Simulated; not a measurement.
# NTh, r2SCAN: a self-consistent calculation at fixed positions

Program: an electronic-structure code (development build), plane waves with its own PAW datasets. The cell is a known structure type with other elements put in, then strained and with its atoms displaced. It was generated, and needn't be a real material.

## Input

Lengths are in Å, energies in eV and positions fractional. Keys for the starting density, mixing and convergence are left out.

```yaml
crystal:
  lattice:
    - [-0.010398, 2.648215, 2.619001]
    - [2.670438, -0.029567, 2.63817]
    - [2.657725, 2.65467, -0.016854]
  atoms:
    - { symbol: "N", position: [0.99926, 0.992845, 0.994866] }
    - { symbol: Th, position: [0.501298, 0.510309, 0.534967] }
kpoints:
  mp_grid: { grid: [6, 6, 6], shift: [0.5, 0.0, 0.5] }
magnetization:
  spin_polarized: false
scf:
  occupations: { method: gaussian, width: 0.0116 }
  lower_state_search: "off"
hamiltonian:
  pseudopotentials: { kind: paw }
  xc: r2scan
basis:
  ecutwfc: 500
```

## Result

- Free energy: -13632.5974 eV per cell, -6816.2987 eV per atom (its zero depends on the PAW datasets)
- Energy extrapolated to zero smearing: -13632.5973 eV per cell
- Valence electrons: 17
- k-points at the start of the run: 108
- Spin: not polarised

Electrons near each atom are the smooth valence density's integral over a sphere (radii in Å: N 1.02, Th 1.40). The spheres may overlap, only waves up to 11 Å⁻¹ are summed, and the values aren't ionic charges.

| Atom | Electrons |
|---|---|
| N 1 | 4.80 |
| Th 2 | 8.56 |

Long-wave Fourier components of the smooth valence density, as its integral over the cell times exp(-iG·r), in electrons:

| h k l | d, Å | Re | Im |
|---|---|---|---|
| 0 1 0 | 3.092 | -0.46 | 0.43 |
| 0 0 1 | 3.073 | -0.34 | 0.99 |
| 1 0 0 | 3.062 | -0.42 | 0.05 |
| 1 1 1 | 3.047 | -0.25 | 1.44 |
| 0 1 1 | 2.669 | 5.95 | -0.57 |
| 1 0 1 | 2.666 | 5.98 | -0.54 |
| 1 1 0 | 2.637 | 5.92 | -0.05 |
| 1 -1 0 | 1.895 | 2.54 | -0.03 |
| 0 1 -1 | 1.888 | 2.51 | 0.13 |
| 1 1 2 | 1.878 | 2.37 | -0.12 |
| 1 2 1 | 1.877 | 2.40 | 0.00 |
| 1 0 -1 | 1.875 | 2.44 | 0.09 |
| 2 1 1 | 1.862 | 2.36 | -0.03 |
| 1 -1 1 | 1.616 | 1.14 | 0.00 |

This state isn't known to be the ground state.
